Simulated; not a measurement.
# ReN2F6, PBE: a self-consistent calculation at fixed positions

Program: an electronic-structure code (development build), plane waves with its own PAW datasets. The cell is strained, with displaced atoms. It was generated, and needn't be a real material.

## Input

Lengths are in Å, energies in eV and positions fractional. Keys for the starting density, mixing and convergence are left out.

```yaml
crystal:
  lattice:
    - [3.066132, 5.230637, -0.26424]
    - [-3.129474, 5.267207, 0.026788]
    - [-0.226436, -0.106666, 4.558799]
  atoms:
    - { symbol: Re, position: [0.983032, 0.026124, 0.993093] }
    - { symbol: "N", position: [0.696476, 0.642046, 0.70304] }
    - { symbol: "N", position: [0.344766, 0.326666, 0.282875] }
    - { symbol: F, position: [0.33789, 0.839269, 0.23081] }
    - { symbol: F, position: [0.847998, 0.320066, 0.245367] }
    - { symbol: F, position: [0.854189, 0.847761, 0.244554] }
    - { symbol: F, position: [0.165269, 0.154868, 0.811641] }
    - { symbol: F, position: [0.150481, 0.687768, 0.737185] }
    - { symbol: F, position: [0.683391, 0.151729, 0.739066] }
kpoints:
  mp_grid: { grid: [4, 4, 4], shift: [0.5, 0.5, 0.0] }
magnetization:
  spin_polarized: false
scf:
  occupations: { method: fermi_dirac }
  lower_state_search: "off"
hamiltonian:
  pseudopotentials: { kind: paw }
  xc: pbe
basis:
  ecutwfc: 420
```

## Result

- Free energy: -16466.9183 eV per cell, -1829.6576 eV per atom (its zero depends on the PAW datasets)
- Energy extrapolated to zero smearing: -16466.5204 eV per cell
- Valence electrons: 67
- k-points at the start of the run: 32
- Spin: not polarised

Electrons near each atom are the smooth valence density's integral over a sphere (radii in Å: Re 1.40, N 1.02, F 0.96). The spheres may overlap, only waves up to 11 Å⁻¹ are summed, and the values aren't ionic charges.

| Atom | Electrons |
|---|---|
| Re 1 | 13.68 |
| N 2 | 3.95 |
| N 3 | 3.95 |
| F 4 | 6.57 |
| F 5 | 6.59 |
| F 6 | 6.58 |
| F 7 | 6.65 |
| F 8 | 6.53 |
| F 9 | 6.65 |

Long-wave Fourier components of the smooth valence density, as its integral over the cell times exp(-iG·r), in electrons:

| h k l | d, Å | Re | Im |
|---|---|---|---|
| 0 1 0 | 5.356 | 16.1 | -1.93 |
| 1 0 0 | 5.285 | 16.4 | 1.63 |
| 1 1 0 | 5.244 | 15.3 | -0.56 |
| 0 0 1 | 4.540 | 11.3 | -0.13 |
| 1 0 -1 | 3.640 | 8.38 | -2.73 |
| 0 1 1 | 3.570 | 14.1 | -2.92 |
| 1 1 -1 | 3.515 | 12.7 | -3.88 |
| 0 1 -1 | 3.365 | 8.52 | -2.92 |
| 1 1 1 | 3.355 | 4.65 | -3.25 |
| 1 0 1 | 3.275 | 12.5 | -0.45 |
| 1 -1 0 | 3.087 | 3.22 | 0.92 |
| 1 2 0 | 3.062 | 3.50 | -0.16 |
| 2 1 0 | 3.022 | 3.61 | 1.76 |
| 0 2 0 | 2.678 | -9.70 | -2.46 |

This state isn't known to be the ground state.
